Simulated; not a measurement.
# BiKS2, a composed functional: a self-consistent calculation at fixed positions

Program: an electronic-structure code (development build), plane waves with its own PAW datasets. The cell is strained, with displaced atoms. It was generated, and needn't be a real material.

## Input

Lengths are in Å, energies in eV and positions fractional. Keys for the starting density, mixing and convergence are left out.

```yaml
crystal:
  lattice:
    - [2.154999, 3.500826, 0.042449]
    - [-2.10015, 3.469159, -0.005617]
    - [0.067441, -2.285404, 7.278916]
  atoms:
    - { symbol: Bi, position: [0.924872, 0.055094, 0.028932] }
    - { symbol: K, position: [0.612883, 0.396995, 0.478132] }
    - { symbol: S, position: [0.826645, 0.72481, 0.185463] }
    - { symbol: S, position: [0.312892, 0.200614, 0.724733] }
kpoints:
  mp_grid: { grid: [3, 3, 2], shift: [0, 0, 0] }
magnetization:
  spin_polarized: false
scf:
  occupations: { method: cold, width: 0.0813 }
hamiltonian:
  pseudopotentials: { kind: paw }
  xc: { preset: r2scan0, exx: 0.172 }
basis:
  ecutwfc: 500
```

## Result

The hybrid ran on the mesh above. Its free energy and density were then corrected to a 5×5×3 mesh, by adding the change that an r2SCAN run showed between the two meshes.

- Free energy: -15764.2706 eV per cell, -3941.0677 eV per atom (its zero depends on the PAW datasets)
- Valence electrons: 36
- k-points at the start of the run: 10
- Spin: not polarised

Electrons near each atom are the smooth valence density's integral over a sphere (radii in Å: Bi 1.40, K 1.40, S 1.32). The spheres may overlap, only waves up to 11 Å⁻¹ are summed, and the values aren't ionic charges.

| Atom | Electrons |
|---|---|
| Bi 1 | 12.85 |
| K 2 | 7.90 |
| S 3 | 5.63 |
| S 4 | 5.18 |

Long-wave Fourier components of the smooth valence density, as the integral over the cell of the density times exp(-iG·r), in electrons:

| h k l | d, Å | Re | Im |
|---|---|---|---|
| 0 0 1 | 7.290 | 6.26 | -2.84 |
| 0 0 2 | 3.645 | 8.53 | -5.38 |
| 1 0 0 | 3.620 | 4.08 | 7.82 |
| 0 1 0 | 3.551 | 4.53 | -6.39 |
| 1 0 -1 | 3.441 | 6.01 | 5.40 |
| 0 1 -1 | 3.440 | 7.30 | 1.61 |
| 1 1 -1 | 3.436 | 1.48 | 4.41 |
| 1 1 0 | 3.330 | 8.04 | 2.02 |
| 1 0 1 | 3.075 | 17.6 | -1.42 |
| 0 1 1 | 2.991 | 14.9 | 2.21 |
| 1 1 -2 | 2.925 | 14.7 | -1.50 |
| 0 1 -2 | 2.802 | 1.41 | -1.17 |
| 1 0 -2 | 2.771 | 1.55 | 10.3 |
| 1 1 1 | 2.739 | 2.48 | -0.76 |

This state isn't known to be the ground state.
